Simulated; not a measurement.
# Co2Au4O6, r2SCAN: a self-consistent calculation at fixed positions

Program: an electronic-structure code (development build), plane waves with its own PAW datasets. The cell is a known structure type with other elements put in, then strained and with its atoms displaced. It was generated, and needn't be a real material.

## Input

Lengths are in Å, energies in eV and positions fractional. Keys for the starting density, mixing and convergence are left out.

```yaml
crystal:
  lattice:
    - [10.086935, 0.012952, -0.127655]
    - [0.005479, 4.388468, -0.004565]
    - [-0.043391, -0.003668, 3.539842]
  atoms:
    - { symbol: Co, position: [0.244494, 0.235536, 0.322099] }
    - { symbol: Co, position: [0.737635, 0.773682, 0.635188] }
    - { symbol: Au, position: [0.105333, 0.734222, 0.80302] }
    - { symbol: Au, position: [0.439187, 0.820903, 0.757172] }
    - { symbol: Au, position: [0.585641, 0.27692, 0.200866] }
    - { symbol: Au, position: [0.934054, 0.25131, 0.229708] }
    - { symbol: O, position: [0.238595, 0.790223, 0.371057] }
    - { symbol: O, position: [0.759239, 0.232298, 0.602393] }
    - { symbol: O, position: [0.101938, 0.275643, 0.890407] }
    - { symbol: O, position: [0.430969, 0.235127, 0.844432] }
    - { symbol: O, position: [0.596943, 0.7531, 0.178429] }
    - { symbol: O, position: [0.8915, 0.722422, 0.088997] }
kpoints:
  mp_grid: { grid: [2, 4, 5], shift: [0.5, 0.5, 0.0] }
magnetization:
  spin_polarized: false
scf:
  occupations: { method: cold, width: 0.0453 }
  lower_state_search: "off"
hamiltonian:
  pseudopotentials: { kind: paw }
  xc: r2scan
basis:
  ecutwfc: 500
```

## Result

- Free energy: -66308.3949 eV per cell, -5525.6996 eV per atom (its zero depends on the PAW datasets)
- Energy extrapolated to zero smearing: -66308.3931 eV per cell
- Valence electrons: 146
- k-points at the start of the run: 20
- Spin: not polarised

Electrons near each atom are the smooth valence density's integral over a sphere (radii in Å: Co 1.39, Au 1.40, O 0.95). The spheres may overlap, only waves up to 11 Å⁻¹ are summed, and the values aren't ionic charges.

| Atom | Electrons |
|---|---|
| Co 1 | 16.19 |
| Co 2 | 16.13 |
| Au 3 | 17.90 |
| Au 4 | 18.08 |
| Au 5 | 17.96 |
| Au 6 | 17.76 |
| O 7 | 5.58 |
| O 8 | 5.53 |
| O 9 | 5.61 |
| O 10 | 5.73 |
| O 11 | 5.60 |
| O 12 | 5.49 |

Long-wave Fourier components of the smooth valence density, as its integral over the cell times exp(-iG·r), in electrons:

| h k l | d, Å | Re | Im |
|---|---|---|---|
| 1 0 0 | 10.085 | -2.28 | -0.24 |
| 2 0 0 | 5.042 | 0.93 | -10.9 |
| 0 1 0 | 4.388 | 6.57 | -1.46 |
| 1 1 0 | 4.028 | -9.24 | -5.75 |
| 1 -1 0 | 4.020 | -4.15 | 0.11 |
| 0 0 1 | 3.539 | 1.29 | -2.45 |
| 1 0 -1 | 3.366 | -0.15 | 1.16 |
| 3 0 0 | 3.361 | -9.71 | 1.59 |
| 2 1 0 | 3.314 | 1.58 | 1.91 |
| 1 0 1 | 3.314 | 5.70 | -7.36 |
| 2 -1 0 | 3.306 | -6.21 | 10.9 |
| 2 0 -1 | 2.931 | 27.6 | -4.80 |
| 2 0 1 | 2.863 | 26.7 | -1.16 |
| 0 1 -1 | 2.758 | 38.7 | -8.45 |

This state isn't known to be the ground state.
